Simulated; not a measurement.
# ICEu2, PBE: a self-consistent calculation at fixed positions

Program: an electronic-structure code (development build), plane waves with its own PAW datasets. The cell is a known structure type with other elements put in, at an estimated volume. It was generated, and needn't be a real material.

## Input

Lengths are in Å, energies in eV and positions fractional. Keys for the starting density, mixing and convergence are left out.

```yaml
crystal:
  lattice:
    - [2.13937914, 3.7055104, 0.0]
    - [-2.13937914, 3.7055104, 0.0]
    - [0.0, -2.4703406, 7.42036857]
  atoms:
    - { symbol: I, position: [0.0, 0.0, 0.0] }
    - { symbol: C, position: [0.5, 0.5, 0.5] }
    - { symbol: Eu, position: [0.23266, 0.23266, 0.69798] }
    - { symbol: Eu, position: [0.76734, 0.76734, 0.30202] }
kpoints:
  mp_grid: { grid: [5, 5, 3], shift: [0.5, 0.5, 0.0] }
magnetization:
  spin_polarized: true
scf:
  occupations: { method: gaussian, width: 0.073 }
hamiltonian:
  pseudopotentials: { kind: paw }
  xc: pbe
basis:
  ecutwfc: 420
```

## Result

- Free energy: -25298.1847 eV per cell, -6324.5462 eV per atom (its zero depends on the PAW datasets)
- Energy extrapolated to zero smearing: -25298.1778 eV per cell
- Valence electrons: 55
- k-points at the start of the run: 24
- Spin: collinear
- Total spin moment of the cell: about 13.0 μB

Electrons near each atom are the smooth valence density's integral over a sphere (radii in Å: I 1.40, C 1.06, Eu 1.40). The spheres may overlap, only waves up to 11 Å⁻¹ are summed, and the values aren't ionic charges. The spin moments are the program's own, from other spheres that don't overlap.

| Atom | Electrons | Spin moment, μB |
|---|---|---|
| I 1 | 15.17 | -0.02 |
| C 2 | 3.32 | -0.59 |
| Eu 3 | 14.73 | 6.62 |
| Eu 4 | 14.73 | 6.62 |

Long-wave Fourier components of the smooth valence density, as its integral over the cell times exp(-iG·r), in electrons:

| h k l | d, Å | Re | Im |
|---|---|---|---|
| 0 0 1 | 7.420 | 1.75 | 0.00 |
| 0 0 2 | 3.710 | -3.24 | 0.00 |
| 0 1 0 | 3.655 | 11.2 | 0.00 |
| 1 1 -1 | 3.655 | 11.2 | 0.00 |
| 1 0 0 | 3.655 | 11.2 | 0.00 |
| 0 1 -1 | 3.516 | -7.14 | 0.00 |
| 1 1 0 | 3.516 | -7.13 | 0.00 |
| 1 0 -1 | 3.516 | -7.14 | 0.00 |
| 0 1 1 | 3.084 | 30.9 | 0.00 |
| 1 0 1 | 3.084 | 30.9 | 0.00 |
| 1 1 -2 | 3.084 | 30.9 | 0.00 |
| 0 1 -2 | 2.848 | 17.1 | 0.00 |
| 1 0 -2 | 2.848 | 17.1 | 0.00 |
| 1 1 1 | 2.848 | 17.1 | 0.00 |

This state isn't known to be the ground state.
